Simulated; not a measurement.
# Hg2Tb2Cs2Se6, a composed functional: a self-consistent calculation at fixed positions

Program: an electronic-structure code (development build), plane waves with its own PAW datasets. The cell is a known structure type with other elements put in, at an estimated volume. It was generated, and needn't be a real material.

## Input

Lengths are in Å, energies in eV and positions fractional. Keys for the starting density, mixing and convergence are left out.

```yaml
crystal:
  lattice:
    - [4.321226, 0.0, 0.0]
    - [2.160613, -7.722808, 0.0]
    - [0.0, 0.0, -11.2005]
  atoms:
    - { symbol: Hg, position: [0.45581, 0.08838, 0.75] }
    - { symbol: Hg, position: [0.54419, 0.91162, 0.25] }
    - { symbol: Tb, position: [0.0, 0.0, 0.0] }
    - { symbol: Tb, position: [0.0, 0.0, 0.5] }
    - { symbol: Cs, position: [0.74254, 0.51492, 0.75] }
    - { symbol: Cs, position: [0.25746, 0.48508, 0.25] }
    - { symbol: Se, position: [0.37349, 0.25302, 0.9474] }
    - { symbol: Se, position: [0.62651, 0.74698, 0.4474] }
    - { symbol: Se, position: [0.62651, 0.74698, 0.0526] }
    - { symbol: Se, position: [0.37349, 0.25302, 0.5526] }
    - { symbol: Se, position: [0.06187, 0.87626, 0.75] }
    - { symbol: Se, position: [0.93813, 0.12374, 0.25] }
kpoints:
  mp_grid: { grid: [4, 3, 2], shift: [0.5, 0.0, 0.0] }
magnetization:
  spin_polarized: false
scf:
  occupations: { method: fermi_dirac }
  lower_state_search: "off"
hamiltonian:
  pseudopotentials: { kind: paw }
  xc:
    exchange: { pbe: { weight: 1.0, kappa: 1.287, mu: 0.2725 } }
    correlation: pbe
basis:
  ecutwfc: 420
```

## Result

- Free energy: -92347.3566 eV per cell, -7695.6130 eV per atom (its zero depends on the PAW datasets)
- Energy extrapolated to zero smearing: -92346.8913 eV per cell
- Valence electrons: 192
- k-points at the start of the run: 12
- Spin: not polarised

Electrons near each atom are the smooth valence density's integral over a sphere (radii in Å: Hg 1.40, Tb 1.40, Cs 1.40, Se 1.40). The spheres may overlap, only waves up to 11 Å⁻¹ are summed, and the values aren't ionic charges.

| Atom | Electrons |
|---|---|
| Hg 1 | 18.71 |
| Hg 2 | 18.71 |
| Tb 3 | 16.74 |
| Tb 4 | 16.74 |
| Cs 5 | 6.74 |
| Cs 6 | 6.74 |
| Se 7 | 15.06 |
| Se 8 | 15.06 |
| Se 9 | 15.06 |
| Se 10 | 15.06 |
| Se 11 | 15.08 |
| Se 12 | 15.08 |

Long-wave Fourier components of the smooth valence density, as its integral over the cell times exp(-iG·r), in electrons:

| h k l | d, Å | Re | Im |
|---|---|---|---|
| 0 1 0 | 7.723 | 71.3 | 0.00 |
| 0 1 1 | 6.358 | 16.0 | 0.00 |
| 0 1 -1 | 6.358 | -16.0 | 0.00 |
| 0 0 2 | 5.600 | 1.53 | 0.00 |
| 0 1 2 | 4.534 | -6.93 | 0.00 |
| 0 1 -2 | 4.534 | -6.93 | 0.00 |
| 1 0 0 | 4.161 | -14.1 | 0.00 |
| 1 1 0 | 4.161 | -14.1 | 0.00 |
| 1 0 1 | 3.901 | 20.4 | 0.00 |
| 1 0 -1 | 3.901 | -20.4 | 0.00 |
| 1 1 1 | 3.901 | -20.4 | 0.00 |
| 1 1 -1 | 3.901 | 20.4 | 0.00 |
| 0 2 0 | 3.861 | -0.66 | 0.00 |
| 0 2 1 | 3.651 | 2.10 | 0.00 |

This state isn't known to be the ground state.
